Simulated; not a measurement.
# Co2O4, PBE +U: a self-consistent calculation at fixed positions

Program: an electronic-structure code (development build), plane waves with its own PAW datasets. The cell is a known structure type with other elements put in, at an estimated volume. It was generated, and needn't be a real material.

## Input

Lengths are in Å, energies in eV and positions fractional. Keys for the starting density, mixing and convergence are left out.

```yaml
crystal:
  lattice:
    - [4.41806691, 0.0, 0.0]
    - [0.0, 4.41806691, 0.0]
    - [0.0, 0.0, 2.90422369]
  atoms:
    - { symbol: Co, position: [0.0, 0.0, 0.0], spin: 5.0 }
    - { symbol: Co, position: [0.5, 0.5, 0.5], spin: 5.0 }
    - { symbol: O, position: [0.304, 0.304, 0.0] }
    - { symbol: O, position: [0.696, 0.696, 0.0] }
    - { symbol: O, position: [0.804, 0.196, 0.5] }
    - { symbol: O, position: [0.196, 0.804, 0.5] }
kpoints:
  mp_grid: { grid: [4, 4, 6], shift: [0.5, 0.5, 0.5] }
magnetization:
  spin_polarized: true
scf:
  occupations: { method: fermi_dirac }
hamiltonian:
  pseudopotentials: { kind: paw }
  xc: pbe
  hubbard:
    projectors: all-electron-ortho-atomic
    sites: [{ species: Co, l: d, u_eff: 6.79 }]
basis:
  ecutwfc: 420
```

## Result

- Free energy: -12509.1448 eV per cell, -2084.8575 eV per atom (its zero depends on the PAW datasets)
- Energy extrapolated to zero smearing: -12509.0772 eV per cell
- Valence electrons: 58
- k-points at the start of the run: 9
- Spin: collinear
- Total spin moment of the cell: about 2.0 μB

Electrons near each atom are the smooth valence density's integral over a sphere (radii in Å: Co 1.39, O 0.95). The spheres may overlap, only waves up to 11 Å⁻¹ are summed, and the values aren't ionic charges. The spin moments are the program's own, from other spheres that don't overlap.

| Atom | Electrons | Spin moment, μB |
|---|---|---|
| Co 1 | 17.74 | 1.86 |
| Co 2 | 17.74 | 1.86 |
| O 3 | 5.62 | -0.46 |
| O 4 | 5.62 | -0.46 |
| O 5 | 5.62 | -0.46 |
| O 6 | 5.62 | -0.46 |

Long-wave Fourier components of the smooth valence density, as the integral over the cell of the density times exp(-iG·r), in electrons:

| h k l | d, Å | Re | Im |
|---|---|---|---|
| 1 1 0 | 3.124 | 27.1 | 0.00 |
| 1 -1 0 | 3.124 | 27.1 | 0.00 |
| 0 1 1 | 2.427 | 16.9 | 0.00 |
| 0 1 -1 | 2.427 | 16.9 | 0.00 |
| 1 0 1 | 2.427 | 16.9 | 0.00 |
| 1 0 -1 | 2.427 | 16.9 | 0.00 |
| 0 2 0 | 2.209 | 10.2 | 0.00 |
| 2 0 0 | 2.209 | 10.2 | 0.00 |
| 1 1 1 | 2.127 | -11.5 | 0.00 |
| 1 1 -1 | 2.127 | -11.5 | 0.00 |
| 1 -1 1 | 2.127 | 11.5 | 0.00 |
| 1 -1 -1 | 2.127 | 11.5 | 0.00 |
| 1 2 0 | 1.976 | 6.98 | 0.00 |
| 1 -2 0 | 1.976 | -6.98 | 0.00 |

This state isn't known to be the ground state.
